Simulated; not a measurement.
# Ca2Ga2Au2, ωPBEh: a self-consistent calculation at fixed positions

Program: an electronic-structure code (development build), plane waves with its own PAW datasets. The cell is a known structure type with other elements put in, then strained and with its atoms displaced. It was generated, and needn't be a real material.

## Input

Lengths are in Å, energies in eV and positions fractional. Keys for the starting density, mixing and convergence are left out.

```yaml
crystal:
  lattice:
    - [4.325809, 0.027789, -0.083419]
    - [-2.138839, 3.823749, -0.051246]
    - [-0.152669, -0.196439, 7.800547]
  atoms:
    - { symbol: Ca, position: [0.000845, 0.994011, 0.008057] }
    - { symbol: Ca, position: [0.001723, 0.998463, 0.492574] }
    - { symbol: Ga, position: [0.347725, 0.681796, 0.743007] }
    - { symbol: Ga, position: [0.648015, 0.325913, 0.245844] }
    - { symbol: Au, position: [0.333273, 0.674793, 0.256255] }
    - { symbol: Au, position: [0.671821, 0.327762, 0.749602] }
kpoints:
  mp_grid: { grid: [3, 3, 2], shift: [0, 0, 0] }
magnetization:
  spin_polarized: false
scf:
  occupations: { method: fermi_dirac }
hamiltonian:
  pseudopotentials: { kind: paw }
  xc: wpbeh
basis:
  ecutwfc: 420
```

## Result

The hybrid ran on the mesh above. Its free energy and density were then corrected to a 5×5×3 mesh, by adding the change that a PBE run showed between the two meshes.

- Free energy: -37489.1083 eV per cell, -6248.1847 eV per atom (its zero depends on the PAW datasets)
- Valence electrons: 84
- k-points at the start of the run: 10
- Spin: not polarised

Electrons near each atom are the smooth valence density's integral over a sphere (radii in Å: Ca 1.40, Ga 1.40, Au 1.40). The spheres may overlap, only waves up to 11 Å⁻¹ are summed, and the values aren't ionic charges.

| Atom | Electrons |
|---|---|
| Ca 1 | 8.44 |
| Ca 2 | 8.47 |
| Ga 3 | 12.17 |
| Ga 4 | 12.21 |
| Au 5 | 18.05 |
| Au 6 | 18.02 |

Long-wave Fourier components of the smooth valence density, as its integral over the cell times exp(-iG·r), in electrons:

| h k l | d, Å | Re | Im |
|---|---|---|---|
| 0 0 1 | 7.789 | -0.96 | -0.87 |
| 0 0 2 | 3.895 | -35.4 | -0.45 |
| 0 1 0 | 3.834 | -8.52 | 0.63 |
| 1 0 0 | 3.784 | -12.2 | -0.04 |
| 1 -1 0 | 3.748 | -11.6 | -0.67 |
| 0 1 -1 | 3.509 | -5.58 | -0.50 |
| 1 0 -1 | 3.484 | 7.59 | 1.04 |
| 1 -1 -1 | 3.390 | -4.15 | 0.29 |
| 0 1 1 | 3.375 | 5.86 | -1.23 |
| 1 -1 1 | 3.365 | 4.87 | -2.54 |
| 1 0 1 | 3.329 | -6.47 | 0.96 |
| 0 1 -2 | 2.802 | 28.6 | -0.09 |
| 1 0 -2 | 2.796 | 30.7 | -0.44 |
| 1 -1 -2 | 2.713 | 30.3 | -0.17 |

This state isn't known to be the ground state.
